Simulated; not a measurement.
# Mn3Ge7Fe2, PBE +U: a self-consistent calculation at fixed positions

Program: an electronic-structure code (development build), plane waves with its own PAW datasets. The cell is a known structure type with other elements put in, at an estimated volume. It was generated, and needn't be a real material.

## Input

Lengths are in Å, energies in eV and positions fractional. Keys for the starting density, mixing and convergence are left out.

```yaml
crystal:
  lattice:
    - [3.903006, 0.0, 0.0]
    - [1.951503, -11.700775, 0.0]
    - [0.0, 0.0, -3.892796]
  atoms:
    - { symbol: Mn, position: [0.0, 0.0, 0.0] }
    - { symbol: Mn, position: [0.3164, 0.3672, 0.5] }
    - { symbol: Mn, position: [0.6836, 0.6328, 0.5] }
    - { symbol: Ge, position: [0.5, 0.0, 0.5] }
    - { symbol: Ge, position: [0.2207, 0.5586, 0.0] }
    - { symbol: Ge, position: [0.7793, 0.4414, 0.0] }
    - { symbol: Ge, position: [0.41286, 0.17428, 0.0] }
    - { symbol: Ge, position: [0.58714, 0.82572, 0.0] }
    - { symbol: Ge, position: [0.08727, 0.82546, 0.5] }
    - { symbol: Ge, position: [0.91273, 0.17454, 0.5] }
    - { symbol: Fe, position: [0.12817, 0.74366, 0.0] }
    - { symbol: Fe, position: [0.87183, 0.25634, 0.0] }
kpoints:
  mp_grid: { grid: [5, 2, 5], shift: [0.5, 0.5, 0.5] }
magnetization:
  spin_polarized: false
scf:
  occupations: { method: fermi_dirac }
  lower_state_search: "off"
hamiltonian:
  pseudopotentials: { kind: paw }
  xc: pbe
  hubbard:
    projectors: all-electron-ortho-atomic
    sites: [{ species: Mn, l: d, u: 5.23, j: 0.84 }]
basis:
  ecutwfc: 420
```

## Result

- Free energy: -50702.4752 eV per cell, -4225.2063 eV per atom (its zero depends on the PAW datasets)
- Energy extrapolated to zero smearing: -50702.3891 eV per cell
- Valence electrons: 175
- k-points at the start of the run: 15
- Spin: not polarised

Electrons near each atom are the smooth valence density's integral over a sphere (radii in Å: Mn 1.40, Ge 1.40, Fe 1.40). The spheres may overlap, only waves up to 11 Å⁻¹ are summed, and the values aren't ionic charges.

| Atom | Electrons |
|---|---|
| Mn 1 | 14.38 |
| Mn 2 | 14.04 |
| Mn 3 | 14.04 |
| Ge 4 | 13.11 |
| Ge 5 | 13.35 |
| Ge 6 | 13.35 |
| Ge 7 | 13.42 |
| Ge 8 | 13.42 |
| Ge 9 | 13.43 |
| Ge 10 | 13.43 |
| Fe 11 | 16.87 |
| Fe 12 | 16.87 |

Eigenvalues of the Hubbard occupation matrices (for one spin):

- Mn 1 3d: 0.18 0.22 0.85 0.85 0.91
- Mn 2 3d: 0.34 0.34 0.35 0.95 0.97
- Mn 3 3d: 0.34 0.34 0.35 0.95 0.97

Long-wave Fourier components of the smooth valence density, as its integral over the cell times exp(-iG·r), in electrons:

| h k l | d, Å | Re | Im |
|---|---|---|---|
| 0 1 0 | 11.701 | 6.80 | 0.00 |
| 0 2 0 | 5.850 | -16.3 | 0.00 |
| 0 3 0 | 3.900 | -8.01 | 0.00 |
| 0 0 1 | 3.893 | 25.3 | 0.00 |
| 1 0 0 | 3.850 | 13.4 | 0.00 |
| 1 1 0 | 3.850 | 13.4 | 0.00 |
| 0 1 1 | 3.694 | -4.53 | 0.00 |
| 0 1 -1 | 3.694 | -4.53 | 0.00 |
| 1 2 0 | 3.490 | -7.45 | 0.00 |
| 1 -1 0 | 3.490 | -7.44 | 0.00 |
| 0 2 1 | 3.241 | -6.13 | 0.00 |
| 0 2 -1 | 3.241 | -6.13 | 0.00 |
| 1 3 0 | 2.998 | -16.6 | 0.00 |
| 1 -2 0 | 2.998 | -16.6 | 0.00 |

A later search on this cell and these settings reached a state 46 meV per atom lower, so the state above isn't the ground state.
